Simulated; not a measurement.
# Ce4Sb4Pd4, PBE: a self-consistent calculation at fixed positions

Program: an electronic-structure code (development build), plane waves with its own PAW datasets. The cell is a known structure type with other elements put in, at an estimated volume. It was generated, and needn't be a real material.

## Input

Lengths are in Å, energies in eV and positions fractional. Keys for the starting density, mixing and convergence are left out.

```yaml
crystal:
  lattice:
    - [7.897735, 0.0, 0.0]
    - [0.0, 4.515432, 0.0]
    - [0.0, 0.0, 7.719764]
  atoms:
    - { symbol: Ce, position: [0.9982, 0.25, 0.7278] }
    - { symbol: Ce, position: [0.5018, 0.75, 0.2278] }
    - { symbol: Ce, position: [0.4982, 0.25, 0.7722] }
    - { symbol: Ce, position: [0.0018, 0.75, 0.2722] }
    - { symbol: Sb, position: [0.2361, 0.25, 0.0875] }
    - { symbol: Sb, position: [0.2639, 0.75, 0.5875] }
    - { symbol: Sb, position: [0.7361, 0.25, 0.4125] }
    - { symbol: Sb, position: [0.7639, 0.75, 0.9125] }
    - { symbol: Pd, position: [0.2788, 0.25, 0.4242] }
    - { symbol: Pd, position: [0.2212, 0.75, 0.9242] }
    - { symbol: Pd, position: [0.7788, 0.25, 0.0758] }
    - { symbol: Pd, position: [0.7212, 0.75, 0.5758] }
kpoints:
  mp_grid: { grid: [3, 4, 3], shift: [0.5, 0.0, 0.0] }
magnetization:
  spin_polarized: false
scf:
  occupations: { method: fermi_dirac }
  lower_state_search: "off"
hamiltonian:
  pseudopotentials: { kind: paw }
  xc: pbe
basis:
  ecutwfc: 420
```

## Result

- Free energy: -80143.2199 eV per cell, -6678.6017 eV per atom (its zero depends on the PAW datasets)
- Energy extrapolated to zero smearing: -80142.6883 eV per cell
- Valence electrons: 180
- k-points at the start of the run: 12
- Spin: not polarised

Electrons near each atom are the smooth valence density's integral over a sphere (radii in Å: Ce 1.40, Sb 1.40, Pd 1.40). The spheres may overlap, only waves up to 11 Å⁻¹ are summed, and the values aren't ionic charges.

| Atom | Electrons |
|---|---|
| Ce 1 | 9.33 |
| Ce 2 | 9.33 |
| Ce 3 | 9.33 |
| Ce 4 | 9.33 |
| Sb 5 | 13.40 |
| Sb 6 | 13.40 |
| Sb 7 | 13.40 |
| Sb 8 | 13.40 |
| Pd 9 | 17.48 |
| Pd 10 | 17.48 |
| Pd 11 | 17.48 |
| Pd 12 | 17.48 |

Long-wave Fourier components of the smooth valence density, as the integral over the cell of the density times exp(-iG·r), in electrons:

| h k l | d, Å | Re | Im |
|---|---|---|---|
| 1 0 1 | 5.521 | 8.90 | 0.00 |
| 1 0 -1 | 5.521 | 8.90 | 0.00 |
| 2 0 0 | 3.949 | -67.8 | 0.00 |
| 0 1 1 | 3.898 | -21.9 | 0.00 |
| 0 1 -1 | 3.898 | 21.9 | 0.00 |
| 0 0 2 | 3.860 | 26.4 | 0.00 |
| 2 0 1 | 3.516 | 4.23 | 0.00 |
| 2 0 -1 | 3.516 | -4.23 | 0.00 |
| 1 1 1 | 3.495 | 11.4 | 0.00 |
| 1 1 -1 | 3.495 | 11.4 | 0.00 |
| 1 -1 1 | 3.495 | -11.4 | 0.00 |
| 1 -1 -1 | 3.495 | -11.4 | 0.00 |
| 1 0 2 | 3.468 | 6.16 | 0.00 |
| 1 0 -2 | 3.468 | -6.16 | 0.00 |

This state isn't known to be the ground state. Spin polarisation was switched off, and a magnetic state may lie much lower.
